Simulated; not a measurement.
# Ca4Si4Mg4, a composed functional: a self-consistent calculation at fixed positions

Program: an electronic-structure code (development build), plane waves with its own PAW datasets. The cell matches entry 4000954 of the Crystallography Open Database, at 1.035 times its volume per atom.

## Input

Lengths are in Å, energies in eV and positions fractional. Keys for the starting density, mixing and convergence are left out.

```yaml
crystal:
  lattice:
    - [7.562275, 0.0, 0.0]
    - [0.0, 4.47877, 0.0]
    - [0.0, 0.0, 8.411756]
  atoms:
    - { symbol: Ca, position: [0.01945, 0.25, 0.68077] }
    - { symbol: Ca, position: [0.48055, 0.75, 0.18077] }
    - { symbol: Ca, position: [0.51945, 0.25, 0.81923] }
    - { symbol: Ca, position: [0.98055, 0.75, 0.31923] }
    - { symbol: Si, position: [0.27073, 0.25, 0.38565] }
    - { symbol: Si, position: [0.22927, 0.75, 0.88565] }
    - { symbol: Si, position: [0.77073, 0.25, 0.11435] }
    - { symbol: Si, position: [0.72927, 0.75, 0.61435] }
    - { symbol: Mg, position: [0.14423, 0.25, 0.06378] }
    - { symbol: Mg, position: [0.35577, 0.75, 0.56378] }
    - { symbol: Mg, position: [0.64423, 0.25, 0.43622] }
    - { symbol: Mg, position: [0.85577, 0.75, 0.93622] }
kpoints:
  mp_grid: { grid: [3, 4, 2], shift: [0.0, 0.5, 0.0] }
magnetization:
  spin_polarized: false
scf:
  occupations: { method: fermi_dirac, width: 0.0109 }
  lower_state_search: "off"
hamiltonian:
  pseudopotentials: { kind: paw }
  xc: { exchange: pbe, correlation: lyp }
basis:
  ecutwfc: 420
```

## Result

- Free energy: -17522.0451 eV per cell, -1460.1704 eV per atom (its zero depends on the PAW datasets)
- Energy extrapolated to zero smearing: -17522.0451 eV per cell
- Valence electrons: 96
- k-points at the start of the run: 8
- Spin: not polarised

Electrons near each atom are the smooth valence density's integral over a sphere (radii in Å: Ca 1.40, Si 1.40, Mg 1.40). The spheres may overlap, only waves up to 11 Å⁻¹ are summed, and the values aren't ionic charges.

| Atom | Electrons |
|---|---|
| Ca 1 | 8.43 |
| Ca 2 | 8.43 |
| Ca 3 | 8.43 |
| Ca 4 | 8.43 |
| Si 5 | 3.24 |
| Si 6 | 3.24 |
| Si 7 | 3.24 |
| Si 8 | 3.24 |
| Mg 9 | 8.96 |
| Mg 10 | 8.96 |
| Mg 11 | 8.96 |
| Mg 12 | 8.96 |

Long-wave Fourier components of the smooth valence density, as its integral over the cell times exp(-iG·r), in electrons:

| h k l | d, Å | Re | Im |
|---|---|---|---|
| 1 0 1 | 5.624 | 7.55 | 0.00 |
| 1 0 -1 | 5.624 | 7.55 | 0.00 |
| 0 0 2 | 4.206 | 5.59 | 0.00 |
| 0 1 1 | 3.953 | 6.79 | 0.00 |
| 0 1 -1 | 3.953 | -6.79 | 0.00 |
| 2 0 0 | 3.781 | 10.7 | 0.00 |
| 1 0 2 | 3.676 | -12.4 | 0.00 |
| 1 0 -2 | 3.676 | 12.4 | 0.00 |
| 1 1 1 | 3.503 | -15.6 | 0.00 |
| 1 1 -1 | 3.503 | -15.6 | 0.00 |
| 1 -1 1 | 3.503 | 15.6 | 0.00 |
| 1 -1 -1 | 3.503 | 15.6 | 0.00 |
| 2 0 1 | 3.449 | -4.72 | 0.00 |
| 2 0 -1 | 3.449 | 4.72 | 0.00 |

This state isn't known to be the ground state.
